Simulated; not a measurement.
# CsAsF6, PBE with spin-orbit coupling: a self-consistent calculation at fixed positions

Program: an electronic-structure code (development build), plane waves with its own PAW datasets. The cell is a known structure type with other elements put in, at an estimated volume. It was generated, and needn't be a real material.

## Input

Lengths are in Å, energies in eV and positions fractional. Keys for the starting density, mixing and convergence are left out.

```yaml
crystal:
  lattice:
    - [3.872298, 2.235674, 2.698135]
    - [-3.872298, 2.235674, 2.698135]
    - [0.0, -4.471348, 2.698135]
  atoms:
    - { symbol: Cs, position: [0.5, 0.5, 0.5] }
    - { symbol: As, position: [0.0, 0.0, 0.0] }
    - { symbol: F, position: [0.1993, 0.2839, 0.9179] }
    - { symbol: F, position: [0.9179, 0.1993, 0.2839] }
    - { symbol: F, position: [0.2839, 0.9179, 0.1993] }
    - { symbol: F, position: [0.8007, 0.7161, 0.0821] }
    - { symbol: F, position: [0.0821, 0.8007, 0.7161] }
    - { symbol: F, position: [0.7161, 0.0821, 0.8007] }
kpoints:
  mp_grid: { grid: [4, 4, 4], shift: [0.5, 0.5, 0.5] }
magnetization:
  noncollinear: true
  spin_orbit: true
scf:
  occupations: { method: fermi_dirac }
hamiltonian:
  pseudopotentials: { kind: paw_fr }
  xc: pbe
basis:
  ecutwfc: 420
```

## Result

- Free energy: -15384.0398 eV per cell, -1923.0050 eV per atom (its zero depends on the PAW datasets)
- Energy extrapolated to zero smearing: -15384.0398 eV per cell
- Valence electrons: 66
- k-points at the start of the run: 12
- Spin: spinor wavefunctions, with every site's spin moment under 0.01 μB

Electrons near each atom are the smooth valence density's integral over a sphere (radii in Å: Cs 1.40, As 1.40, F 0.96). The spheres may overlap, only waves up to 11 Å⁻¹ are summed, and the values aren't ionic charges.

| Atom | Electrons |
|---|---|
| Cs 1 | 6.69 |
| As 2 | 15.71 |
| F 3 | 6.69 |
| F 4 | 6.69 |
| F 5 | 6.69 |
| F 6 | 6.69 |
| F 7 | 6.69 |
| F 8 | 6.69 |

Long-wave Fourier components of the smooth valence density, as its integral over the cell times exp(-iG·r), in electrons:

| h k l | d, Å | Re | Im |
|---|---|---|---|
| 0 0 1 | 5.165 | 19.0 | 0.00 |
| 0 1 0 | 5.165 | 19.0 | 0.00 |
| 1 0 0 | 5.165 | 19.0 | 0.00 |
| 1 -1 0 | 3.872 | 15.5 | 0.00 |
| 0 1 -1 | 3.872 | 15.5 | 0.00 |
| 1 0 -1 | 3.872 | 15.5 | 0.00 |
| 0 1 1 | 3.465 | 14.8 | 0.00 |
| 1 0 1 | 3.465 | 14.8 | 0.00 |
| 1 1 0 | 3.465 | 14.8 | 0.00 |
| 1 1 -1 | 3.098 | 13.0 | 0.00 |
| 1 -1 1 | 3.098 | 13.0 | 0.00 |
| 1 -1 -1 | 3.098 | 13.0 | 0.00 |
| 1 1 1 | 2.698 | -18.3 | 0.00 |
| 0 0 2 | 2.582 | -1.08 | 0.00 |

This state isn't known to be the ground state.
